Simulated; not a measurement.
# N8Ga6, PBE: a self-consistent calculation at fixed positions

Program: an electronic-structure code (development build), plane waves with its own PAW datasets. The cell is a slab in vacuum. It was generated, and needn't be a real material.

## Input

Lengths are in Å, energies in eV and positions fractional. Keys for the starting density, mixing and convergence are left out.

```yaml
crystal:
  lattice:
    - [8.338549, 0.0, 0.0]
    - [-3.611405, -6.852758, 0.0]
    - [0.0, 0.0, 13.015403]
  atoms:
    - { symbol: "N", position: [0.818657, 0.392259, 0.185812] }
    - { symbol: "N", position: [0.469703, 0.748025, 0.148667] }
    - { symbol: "N", position: [0.818176, 0.776603, 0.172448] }
    - { symbol: "N", position: [0.740636, 0.056447, 0.068109] }
    - { symbol: "N", position: [0.098602, 0.366719, 0.102618] }
    - { symbol: "N", position: [0.45024, 0.35595, 0.158035] }
    - { symbol: "N", position: [0.320217, 0.993155, 0.063176] }
    - { symbol: "N", position: [0.997253, 0.691032, 0.016714] }
    - { symbol: Ga, position: [0.935552, 0.607785, 0.140473] }
    - { symbol: Ga, position: [0.66964, 0.805022, 0.097356] }
    - { symbol: Ga, position: [0.908819, 0.242281, 0.177602] }
    - { symbol: Ga, position: [0.315667, 0.464819, 0.200084] }
    - { symbol: Ga, position: [0.4376, 0.223038, 0.040254] }
    - { symbol: Ga, position: [0.352569, 0.872255, 0.167478] }
kpoints:
  mp_grid: { grid: [3, 3, 1], shift: [0.5, 0.0, 0.0] }
magnetization:
  spin_polarized: false
scf:
  occupations: { method: fermi_dirac }
  lower_state_search: "off"
hamiltonian:
  pseudopotentials: { kind: paw }
  xc: pbe
basis:
  ecutwfc: 420
```

## Result

- Free energy: -25743.2506 eV per cell, -1838.8036 eV per atom (its zero depends on the PAW datasets)
- Energy extrapolated to zero smearing: -25743.0347 eV per cell
- Valence electrons: 118
- k-points at the start of the run: 5
- Spin: not polarised

Electrons near each atom are the smooth valence density's integral over a sphere (radii in Å: N 1.02, Ga 1.40). The spheres may overlap, only waves up to 11 Å⁻¹ are summed, and the values aren't ionic charges.

| Atom | Electrons |
|---|---|
| N 1 | 5.14 |
| N 2 | 5.20 |
| N 3 | 4.74 |
| N 4 | 4.60 |
| N 5 | 4.67 |
| N 6 | 4.78 |
| N 7 | 5.02 |
| N 8 | 4.47 |
| Ga 9 | 13.73 |
| Ga 10 | 13.99 |
| Ga 11 | 13.48 |
| Ga 12 | 12.54 |
| Ga 13 | 13.04 |
| Ga 14 | 13.11 |

Long-wave Fourier components of the smooth valence density, as its integral over the cell times exp(-iG·r), in electrons:

| h k l | d, Å | Re | Im |
|---|---|---|---|
| 0 0 1 | 13.015 | 74.1 | -78.8 |
| 1 0 0 | 7.377 | -6.49 | 0.79 |
| 1 -1 0 | 6.864 | -8.70 | 4.21 |
| 0 1 0 | 6.853 | -7.50 | 3.19 |
| 0 0 2 | 6.508 | -7.58 | -82.7 |
| 1 0 1 | 6.418 | -6.25 | 3.83 |
| 1 0 -1 | 6.418 | -6.87 | 0.74 |
| 1 -1 1 | 6.071 | 7.14 | 2.88 |
| 1 -1 -1 | 6.071 | -16.3 | -11.3 |
| 0 1 1 | 6.064 | 4.82 | 13.8 |
| 0 1 -1 | 6.064 | -1.53 | -8.31 |
| 1 0 2 | 4.880 | -2.21 | 6.14 |
| 1 0 -2 | 4.880 | -11.2 | -0.82 |
| 1 -1 2 | 4.723 | 11.6 | -10.6 |

This state isn't known to be the ground state.
